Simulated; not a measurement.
# ZnCdGaCuS4, PBE +U with spin-orbit coupling: a self-consistent calculation at fixed positions

Program: an electronic-structure code (development build), plane waves with its own PAW datasets. The cell is a crystal's, with a point defect. It was generated, and needn't be a real material.

## Input

Lengths are in Å, energies in eV and positions fractional. Keys for the starting density, mixing and convergence are left out.

```yaml
crystal:
  lattice:
    - [0.042654, 5.398005, 0.022693]
    - [5.298074, 0.042654, -0.028236]
    - [2.698237, 2.697928, -5.487291]
  atoms:
    - { symbol: Zn, position: [0.755902, 0.258079, 0.505268] }
    - { symbol: Cd, position: [0.252941, 0.758658, 0.505031] }
    - { symbol: Ga, position: [0.024115, 0.998167, 0.981684] }
    - { symbol: Cu, position: [0.488462, 0.481441, 0.0156], spin: 1, spin_axis: [0.40371, 0.40367, -0.82102] }
    - { symbol: S, position: [0.633595, 0.633671, 0.254199] }
    - { symbol: S, position: [0.363924, 0.894653, 0.743818] }
    - { symbol: S, position: [0.130217, 0.107451, 0.250006] }
    - { symbol: S, position: [0.879922, 0.367062, 0.748327] }
kpoints:
  mp_grid: { grid: [4, 4, 4], shift: [0.5, 0.5, 0.5] }
magnetization:
  noncollinear: true
  spin_orbit: true
scf:
  occupations: { method: fermi_dirac, width: 0.0781 }
hamiltonian:
  pseudopotentials: { kind: paw_fr }
  xc: pbe
  hubbard:
    projectors: all-electron-ortho-atomic
    sites: [{ species: Cu, l: d, u_eff: 5.94 }]
basis:
  ecutwfc: 420
```

## Result

- Free energy: -25596.5956 eV per cell, -3199.5744 eV per atom (its zero depends on the PAW datasets)
- Energy extrapolated to zero smearing: -25596.5956 eV per cell
- Valence electrons: 88
- k-points at the start of the run: 64
- Spin: spinor wavefunctions, with every site's spin moment under 0.01 μB

Electrons near each atom are the smooth valence density's integral over a sphere (radii in Å: Zn 1.40, Cd 1.40, Ga 1.40, Cu 1.40, S 1.32). The spheres may overlap, only waves up to 11 Å⁻¹ are summed, and the values aren't ionic charges.

| Atom | Electrons |
|---|---|
| Zn 1 | 11.49 |
| Cd 2 | 19.28 |
| Ga 3 | 12.38 |
| Cu 4 | 18.58 |
| S 5 | 5.49 |
| S 6 | 5.64 |
| S 7 | 5.56 |
| S 8 | 5.51 |

Eigenvalues of the Hubbard occupation matrices (spin and orbital together):

- Cu 4 3d: 0.99 0.99 0.99 0.99 0.99 0.99 0.99 0.99 0.99 0.99

Long-wave Fourier components of the smooth valence density, as its integral over the cell times exp(-iG·r), in electrons:

| h k l | d, Å | Re | Im |
|---|---|---|---|
| 0 0 1 | 5.484 | 0.29 | 0.45 |
| 1 0 0 | 4.859 | -5.69 | -9.76 |
| 1 0 1 | 4.827 | -5.42 | 6.94 |
| 0 1 1 | 4.790 | -5.67 | -5.65 |
| 0 1 0 | 4.751 | -4.55 | 4.68 |
| 1 1 1 | 3.811 | 1.45 | 4.21 |
| 1 -1 0 | 3.751 | 1.25 | -3.92 |
| 1 1 2 | 3.132 | 46.3 | 8.90 |
| 1 1 0 | 3.127 | 45.9 | -11.6 |
| 1 -1 -1 | 3.115 | 46.1 | 10.9 |
| 1 -1 1 | 3.077 | 45.9 | -13.6 |
| 1 0 -1 | 3.039 | -6.18 | 0.06 |
| 0 1 2 | 3.024 | -5.98 | 8.20 |
| 1 0 2 | 3.015 | -6.30 | -2.41 |

This state isn't known to be the ground state.
